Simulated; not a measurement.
# Sb2Na2TiO, HSE06: a self-consistent calculation at fixed positions

Program: an electronic-structure code (development build), plane waves with its own PAW datasets. The cell is a crystal's, with a point defect. It was generated, and needn't be a real material.

## Input

Lengths are in Å, energies in eV and positions fractional. Keys for the starting density, mixing and convergence are left out.

```yaml
crystal:
  lattice:
    - [-0.0638, 4.158589, -0.012092]
    - [4.204096, -0.0638, 0.087477]
    - [1.895746, 2.071502, -8.216397]
  atoms:
    - { symbol: Sb, position: [0.079057, 0.111591, 0.744096] }
    - { symbol: Sb, position: [0.855484, 0.833591, 0.221196] }
    - { symbol: Na, position: [0.349964, 0.313042, 0.352849] }
    - { symbol: Na, position: [0.712673, 0.692018, 0.646215] }
    - { symbol: Ti, position: [0.025186, 0.501728, 0.003693], spin: 1.0 }
    - { symbol: O, position: [0.501718, 0.553758, 0.015269] }
kpoints:
  mp_grid: { grid: [3, 3, 1], shift: [0, 0, 0] }
magnetization:
  spin_polarized: true
scf:
  occupations: { method: fermi_dirac, width: 0.0105 }
hamiltonian:
  pseudopotentials: { kind: paw }
  xc: hse06
basis:
  ecutwfc: 420
```

## Result

The hybrid ran on the mesh above. Its free energy and density were then corrected to a 5×5×3 mesh, by adding the change that a PBE run showed between the two meshes.

- Free energy: -19017.8363 eV per cell, -3169.6394 eV per atom (its zero depends on the PAW datasets)
- Valence electrons: 66
- k-points at the start of the run: 5
- Spin: collinear, with every site's spin moment under 0.01 μB

Electrons near each atom are the smooth valence density's integral over a sphere (radii in Å: Sb 1.40, Na 1.40, Ti 1.40, O 0.95). The spheres may overlap, only waves up to 11 Å⁻¹ are summed, and the values aren't ionic charges.

| Atom | Electrons |
|---|---|
| Sb 1 | 13.08 |
| Sb 2 | 13.15 |
| Na 3 | 8.31 |
| Na 4 | 8.35 |
| Ti 5 | 10.76 |
| O 6 | 5.57 |

Long-wave Fourier components of the smooth valence density, as its integral over the cell times exp(-iG·r), in electrons:

| h k l | d, Å | Re | Im |
|---|---|---|---|
| 0 0 1 | 8.249 | 8.56 | -0.61 |
| 0 0 2 | 4.124 | -11.5 | -6.17 |
| 0 1 0 | 4.111 | -5.20 | 4.35 |
| 1 0 1 | 4.036 | 11.1 | 5.07 |
| 0 1 1 | 4.030 | -3.94 | 7.54 |
| 1 0 0 | 4.026 | 13.6 | 3.26 |
| 0 1 -1 | 3.407 | -13.1 | -0.06 |
| 1 0 2 | 3.324 | 4.55 | -8.53 |
| 1 0 -1 | 3.308 | 4.77 | -5.22 |
| 0 1 2 | 3.272 | -7.23 | -1.11 |
| 1 -1 0 | 3.000 | 27.7 | 0.63 |
| 1 1 1 | 2.911 | 25.1 | 4.87 |
| 1 -1 1 | 2.850 | -12.5 | 3.35 |
| 1 -1 -1 | 2.790 | -5.95 | 3.55 |

This state isn't known to be the ground state. A hybrid can settle in a wrong state on a partly filled d or f shell, so these values are doubtful.
